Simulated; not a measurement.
# Li2GeTeO6, PBE with spin-orbit coupling: a self-consistent calculation at fixed positions

Program: an electronic-structure code (development build), plane waves with its own PAW datasets. The cell is strained, with displaced atoms. It was generated, and needn't be a real material.

## Input

Lengths are in Å, energies in eV and positions fractional. Keys for the starting density, mixing and convergence are left out.

```yaml
crystal:
  lattice:
    - [2.660169, 4.428622, -0.037364]
    - [-2.256916, 4.195804, 0.019148]
    - [-0.188467, -2.884868, 4.755346]
  atoms:
    - { symbol: Li, position: [0.322279, 0.252459, 0.901678] }
    - { symbol: Li, position: [0.029346, 0.005714, 0.108671] }
    - { symbol: Ge, position: [0.522137, 0.493924, 0.470108] }
    - { symbol: Te, position: [0.827398, 0.803681, 0.475201] }
    - { symbol: O, position: [0.870049, 0.626761, 0.732243] }
    - { symbol: O, position: [0.197711, 0.891787, 0.732761] }
    - { symbol: O, position: [0.633412, 0.254434, 0.770227] }
    - { symbol: O, position: [0.096352, 0.443378, 0.298789] }
    - { symbol: O, position: [0.757146, 0.046638, 0.262101] }
    - { symbol: O, position: [0.444954, 0.735833, 0.257059] }
kpoints:
  mp_grid: { grid: [4, 5, 4], shift: [0.0, 0.5, 0.0] }
magnetization:
  noncollinear: true
  spin_orbit: true
scf:
  occupations: { method: fermi_dirac }
hamiltonian:
  pseudopotentials: { kind: paw_fr }
  xc: pbe
basis:
  ecutwfc: 420
```

## Result

- Free energy: -15088.8473 eV per cell, -1508.8847 eV per atom (its zero depends on the PAW datasets)
- Energy extrapolated to zero smearing: -15088.8473 eV per cell
- Valence electrons: 72
- k-points at the start of the run: 42
- Spin: spinor wavefunctions, with every site's spin moment under 0.01 μB

Electrons near each atom are the smooth valence density's integral over a sphere (radii in Å: Li 1.40, Ge 1.40, Te 1.40, O 0.95). The spheres may overlap, only waves up to 11 Å⁻¹ are summed, and the values aren't ionic charges.

| Atom | Electrons |
|---|---|
| Li 1 | 3.31 |
| Li 2 | 3.82 |
| Ge 3 | 13.96 |
| Te 4 | 16.08 |
| O 5 | 5.82 |
| O 6 | 5.75 |
| O 7 | 5.61 |
| O 8 | 5.86 |
| O 9 | 5.87 |
| O 10 | 5.86 |

Long-wave Fourier components of the smooth valence density, as its integral over the cell times exp(-iG·r), in electrons:

| h k l | d, Å | Re | Im |
|---|---|---|---|
| 0 0 1 | 4.748 | -22.4 | -3.71 |
| 1 0 0 | 4.213 | -2.92 | 12.5 |
| 1 1 -1 | 4.118 | -2.25 | -7.40 |
| 0 1 0 | 3.954 | -5.00 | 11.4 |
| 1 0 -1 | 3.805 | 3.53 | -13.1 |
| 1 1 0 | 3.676 | 5.38 | 8.99 |
| 0 1 -1 | 3.523 | 6.53 | -12.3 |
| 1 0 1 | 2.749 | 4.34 | -7.87 |
| 1 1 -2 | 2.746 | 5.13 | 6.55 |
| 0 1 1 | 2.711 | 10.5 | -9.32 |
| 2 1 -1 | 2.581 | 6.68 | -4.23 |
| 1 -1 0 | 2.450 | 11.0 | -2.99 |
| 1 0 -2 | 2.422 | -3.35 | 8.59 |
| 1 2 -1 | 2.378 | 5.97 | 1.08 |

This state isn't known to be the ground state.
